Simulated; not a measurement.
# W2Zn2, a composed functional: a self-consistent calculation at fixed positions

Program: an electronic-structure code (development build), plane waves with its own PAW datasets. The cell is a known structure type with other elements put in, then strained and with its atoms displaced. It was generated, and needn't be a real material.

## Input

Lengths are in Å, energies in eV and positions fractional. Keys for the starting density, mixing and convergence are left out.

```yaml
crystal:
  lattice:
    - [1.94724, 3.346223, -0.035724]
    - [-2.03823, 3.398756, -0.051488]
    - [0.025413, -0.081173, 6.359317]
  atoms:
    - { symbol: W, position: [0.348593, 0.329727, 0.389299] }
    - { symbol: W, position: [0.663879, 0.670405, 0.881787] }
    - { symbol: Zn, position: [0.301726, 0.362589, 0.997764] }
    - { symbol: Zn, position: [0.66718, 0.664432, 0.508611] }
kpoints:
  mp_grid: { grid: [3, 3, 2], shift: [0, 0, 0] }
magnetization:
  spin_polarized: false
scf:
  occupations: { method: fermi_dirac }
hamiltonian:
  pseudopotentials: { kind: paw }
  xc:
    exchange: hjs_pbesol
    correlation: pbesol
    exx: { coeff: 0.325, omega: 0.216 }
basis:
  ecutwfc: 420
```

## Result

The hybrid ran on the mesh above. Its free energy and density were then corrected to a 5×5×3 mesh, by adding the change that a PBEsol run showed between the two meshes.

- Free energy: -27179.3887 eV per cell, -6794.8472 eV per atom (its zero depends on the PAW datasets)
- Valence electrons: 52
- k-points at the start of the run: 10
- Spin: not polarised

Electrons near each atom are the smooth valence density's integral over a sphere (radii in Å: W 1.40, Zn 1.40). The spheres may overlap, only waves up to 11 Å⁻¹ are summed, and the values aren't ionic charges.

| Atom | Electrons |
|---|---|
| W 1 | 12.15 |
| W 2 | 12.20 |
| Zn 3 | 12.03 |
| Zn 4 | 12.09 |

Long-wave Fourier components of the smooth valence density, as its integral over the cell times exp(-iG·r), in electrons:

| h k l | d, Å | Re | Im |
|---|---|---|---|
| 0 0 1 | 6.358 | -0.35 | 1.18 |
| 0 1 0 | 3.471 | -18.6 | 0.93 |
| 1 0 0 | 3.391 | -16.2 | -0.38 |
| 1 1 0 | 3.371 | -16.6 | 0.16 |
| 0 0 2 | 3.179 | 19.4 | 14.4 |
| 0 1 -1 | 3.072 | 7.74 | -3.67 |
| 0 1 1 | 3.021 | -9.74 | -4.62 |
| 1 1 -1 | 3.010 | -9.14 | 5.83 |
| 1 0 -1 | 3.000 | 10.2 | -6.22 |
| 1 0 1 | 2.984 | -6.11 | -6.42 |
| 1 1 1 | 2.947 | 7.95 | 4.41 |
| 0 1 -2 | 2.367 | -9.87 | 5.02 |
| 1 1 -2 | 2.343 | -6.87 | 4.99 |
| 1 0 -2 | 2.327 | -7.22 | 4.28 |

This state isn't known to be the ground state.
